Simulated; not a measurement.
# I8Ti2, RPBE: a self-consistent calculation at fixed positions

Program: an electronic-structure code (development build), plane waves with its own PAW datasets. The cell is strained, with displaced atoms. It was generated, and needn't be a real material.

## Input

Lengths are in Å, energies in eV and positions fractional. Keys for the starting density, mixing and convergence are left out.

```yaml
crystal:
  lattice:
    - [6.55241, 3.871841, 0.238223]
    - [6.648252, -4.028726, 0.176905]
    - [-0.137694, -0.053004, -6.683665]
  atoms:
    - { symbol: I, position: [0.248496, 0.001668, 0.619338] }
    - { symbol: I, position: [0.0141, 0.719027, 0.877826] }
    - { symbol: I, position: [0.752384, 0.984536, 0.413708] }
    - { symbol: I, position: [0.97449, 0.276069, 0.10424] }
    - { symbol: I, position: [0.49156, 0.266113, 0.930565] }
    - { symbol: I, position: [0.728425, 0.503083, 0.578443] }
    - { symbol: I, position: [0.503188, 0.74563, 0.055355] }
    - { symbol: I, position: [0.279058, 0.477788, 0.421877] }
    - { symbol: Ti, position: [0.331524, 0.65681, 0.753933] }
    - { symbol: Ti, position: [0.623026, 0.342183, 0.233812] }
kpoints:
  mp_grid: { grid: [3, 3, 3], shift: [0.5, 0.5, 0.5] }
magnetization:
  spin_polarized: true
  magnetic_field: 80.75
scf:
  occupations: { method: fermi_dirac, width: 0.0628 }
hamiltonian:
  pseudopotentials: { kind: paw }
  xc: rpbe
basis:
  ecutwfc: 420
```

## Result

- Free energy: -65189.7081 eV per cell, -6518.9708 eV per atom (its zero depends on the PAW datasets)
- Energy extrapolated to zero smearing: -65189.7077 eV per cell
- Valence electrons: 160
- k-points at the start of the run: 14
- Spin: collinear, with every site's spin moment under 0.01 μB

Electrons near each atom are the smooth valence density's integral over a sphere (radii in Å: I 1.40, Ti 1.40). The spheres may overlap, only waves up to 11 Å⁻¹ are summed, and the values aren't ionic charges.

| Atom | Electrons |
|---|---|
| I 1 | 15.11 |
| I 2 | 15.18 |
| I 3 | 15.09 |
| I 4 | 15.12 |
| I 5 | 15.22 |
| I 6 | 15.12 |
| I 7 | 15.14 |
| I 8 | 15.17 |
| Ti 9 | 11.01 |
| Ti 10 | 10.93 |

Long-wave Fourier components of the smooth valence density, as its integral over the cell times exp(-iG·r), in electrons:

| h k l | d, Å | Re | Im |
|---|---|---|---|
| 0 1 0 | 6.850 | -18.8 | -0.54 |
| 1 0 0 | 6.703 | -17.2 | -1.07 |
| 0 0 1 | 6.675 | 1.34 | 5.03 |
| 1 1 0 | 6.593 | 21.1 | 2.81 |
| 1 0 -1 | 4.830 | -22.9 | -3.40 |
| 1 1 -1 | 4.819 | -2.54 | -3.69 |
| 0 1 -1 | 4.811 | 19.4 | -1.88 |
| 0 1 1 | 4.751 | -26.7 | 0.42 |
| 1 0 1 | 4.636 | 18.9 | 1.56 |
| 1 1 1 | 4.573 | 2.28 | -2.43 |
| 1 -1 0 | 3.949 | -3.22 | -1.32 |
| 1 2 0 | 3.881 | -9.94 | -4.36 |
| 2 1 0 | 3.801 | -9.47 | -3.71 |
| 0 2 0 | 3.425 | -5.23 | 5.55 |

This state isn't known to be the ground state.
